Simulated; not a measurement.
# TeK2Cl6, Hartree-Fock: a self-consistent calculation at fixed positions

Program: an electronic-structure code (development build), plane waves with its own PAW datasets. The cell is strained, with displaced atoms. It was generated, and needn't be a real material.

## Input

Lengths are in Å, energies in eV and positions fractional. Keys for the starting density, mixing and convergence are left out.

```yaml
crystal:
  lattice:
    - [-0.054504, 7.154342, 0.019679]
    - [6.871186, -0.054504, 0.033055]
    - [3.384967, 3.536004, -5.005227]
  atoms:
    - { symbol: Te, position: [0.991939, 0.006548, 0.000138] }
    - { symbol: K, position: [0.247324, 0.754928, 0.497343] }
    - { symbol: K, position: [0.741871, 0.250403, 0.497549] }
    - { symbol: Cl, position: [0.254238, 0.241158, 0.501982] }
    - { symbol: Cl, position: [0.754718, 0.75439, 0.498385] }
    - { symbol: Cl, position: [0.264459, 0.258019, 0.992038] }
    - { symbol: Cl, position: [0.251449, 0.751553, 0.004122] }
    - { symbol: Cl, position: [0.753842, 0.740627, 0.002991] }
    - { symbol: Cl, position: [0.734672, 0.245158, 0.011207] }
kpoints:
  mp_grid: { grid: [2, 2, 2], shift: [0, 0, 0] }
magnetization:
  spin_polarized: false
scf:
  occupations: { method: fermi_dirac, width: 0.0127 }
hamiltonian:
  pseudopotentials: { kind: paw }
  xc: hf
basis:
  ecutwfc: 420
```

## Result

The hybrid ran on the mesh above. Its free energy and density were then corrected to a 3×3×4 mesh, by adding the change that a PBE run showed between the two meshes.

- Free energy: -16361.0074 eV per cell, -1817.8897 eV per atom (its zero depends on the PAW datasets)
- Valence electrons: 76
- k-points at the start of the run: 8
- Spin: not polarised

Electrons near each atom are the smooth valence density's integral over a sphere (radii in Å: Te 1.40, K 1.40, Cl 1.28). The spheres may overlap, only waves up to 11 Å⁻¹ are summed, and the values aren't ionic charges.

| Atom | Electrons |
|---|---|
| Te 1 | 13.67 |
| K 2 | 7.78 |
| K 3 | 7.78 |
| Cl 4 | 6.28 |
| Cl 5 | 6.28 |
| Cl 6 | 6.27 |
| Cl 7 | 6.26 |
| Cl 8 | 6.28 |
| Cl 9 | 6.28 |

Long-wave Fourier components of the smooth valence density, as its integral over the cell times exp(-iG·r), in electrons:

| h k l | d, Å | Re | Im |
|---|---|---|---|
| 1 0 0 | 5.846 | 11.9 | 0.54 |
| 1 0 1 | 5.815 | 13.1 | 0.55 |
| 0 1 0 | 5.699 | 13.3 | -0.52 |
| 0 1 1 | 5.649 | 12.2 | -0.54 |
| 0 0 1 | 5.031 | 9.66 | -0.58 |
| 1 -1 0 | 4.994 | 9.56 | -1.09 |
| 1 1 1 | 4.917 | 9.55 | -0.04 |
| 2 0 1 | 3.577 | 13.0 | 2.05 |
| 1 -1 1 | 3.550 | 12.9 | 1.83 |
| 1 -1 -1 | 3.539 | 12.9 | 0.34 |
| 1 1 0 | 3.535 | 13.0 | 1.34 |
| 1 1 2 | 3.498 | 12.9 | 0.61 |
| 0 2 1 | 3.435 | 12.8 | -0.80 |
| 2 -1 0 | 3.044 | 9.59 | 1.34 |

This state isn't known to be the ground state.
